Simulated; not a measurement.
# Y3Sb4Ni4, r2SCAN: a self-consistent calculation at fixed positions

Program: an electronic-structure code (development build), plane waves with its own PAW datasets. The cell is a crystal's, with a point defect. It was generated, and needn't be a real material.

## Input

Lengths are in Å, energies in eV and positions fractional. Keys for the starting density, mixing and convergence are left out.

```yaml
crystal:
  lattice:
    - [-3.249361, 0.012873, 3.251676]
    - [3.015922, -5.910766, 2.992491]
    - [3.191088, 6.111677, 3.219148]
  atoms:
    - { symbol: "Y", position: [0.040158, 0.266917, 0.741794] }
    - { symbol: "Y", position: [0.047424, 0.747119, 0.240541] }
    - { symbol: "Y", position: [0.504528, 0.24161, 0.269042] }
    - { symbol: Sb, position: [0.002872, 0.005365, 0.99261] }
    - { symbol: Sb, position: [0.999651, 0.479806, 0.521778] }
    - { symbol: Sb, position: [0.476033, 0.998104, 0.520529] }
    - { symbol: Sb, position: [0.515592, 0.480253, 0.984023] }
    - { symbol: Ni, position: [0.989227, 0.121837, 0.372202] }
    - { symbol: Ni, position: [0.018284, 0.605854, 0.879157] }
    - { symbol: Ni, position: [0.473396, 0.114983, 0.880482] }
    - { symbol: Ni, position: [0.484656, 0.606668, 0.375389] }
kpoints:
  mp_grid: { grid: [4, 3, 3], shift: [0.5, 0.0, 0.5] }
magnetization:
  spin_polarized: false
scf:
  occupations: { method: methfessel_paxton, width: 0.2054 }
  lower_state_search: "off"
hamiltonian:
  pseudopotentials: { kind: paw }
  xc: r2scan
basis:
  ecutwfc: 500
```

## Result

- Free energy: -60961.9698 eV per cell, -5541.9973 eV per atom (its zero depends on the PAW datasets)
- Energy extrapolated to zero smearing: -60961.9730 eV per cell
- Valence electrons: 165
- k-points at the start of the run: 18
- Spin: not polarised

Electrons near each atom are the smooth valence density's integral over a sphere (radii in Å: Y 1.40, Sb 1.40, Ni 1.38). The spheres may overlap, only waves up to 11 Å⁻¹ are summed, and the values aren't ionic charges.

| Atom | Electrons |
|---|---|
| Y 1 | 9.29 |
| Y 2 | 9.02 |
| Y 3 | 9.08 |
| Sb 4 | 13.24 |
| Sb 5 | 13.38 |
| Sb 6 | 13.29 |
| Sb 7 | 13.26 |
| Ni 8 | 17.96 |
| Ni 9 | 17.81 |
| Ni 10 | 17.78 |
| Ni 11 | 17.65 |

Long-wave Fourier components of the smooth valence density, as its integral over the cell times exp(-iG·r), in electrons:

| h k l | d, Å | Re | Im |
|---|---|---|---|
| 0 0 1 | 7.248 | -0.05 | -4.66 |
| 0 1 0 | 6.934 | -2.14 | -14.8 |
| 0 1 -1 | 6.006 | -7.96 | 3.51 |
| 1 0 0 | 4.597 | 7.48 | -9.72 |
| 0 1 1 | 4.387 | 7.65 | -0.38 |
| 1 0 1 | 3.889 | 3.65 | 5.86 |
| 1 0 -1 | 3.875 | -1.63 | -6.69 |
| 1 -1 0 | 3.837 | -3.05 | -6.57 |
| 1 1 0 | 3.826 | 0.19 | 4.07 |
| 0 1 -2 | 3.708 | -2.78 | 6.03 |
| 1 -1 1 | 3.661 | 19.7 | -58.5 |
| 1 1 -1 | 3.640 | 13.3 | 66.2 |
| 0 0 2 | 3.624 | 22.4 | 56.9 |
| 0 2 -1 | 3.580 | 5.66 | -12.9 |

This state isn't known to be the ground state.
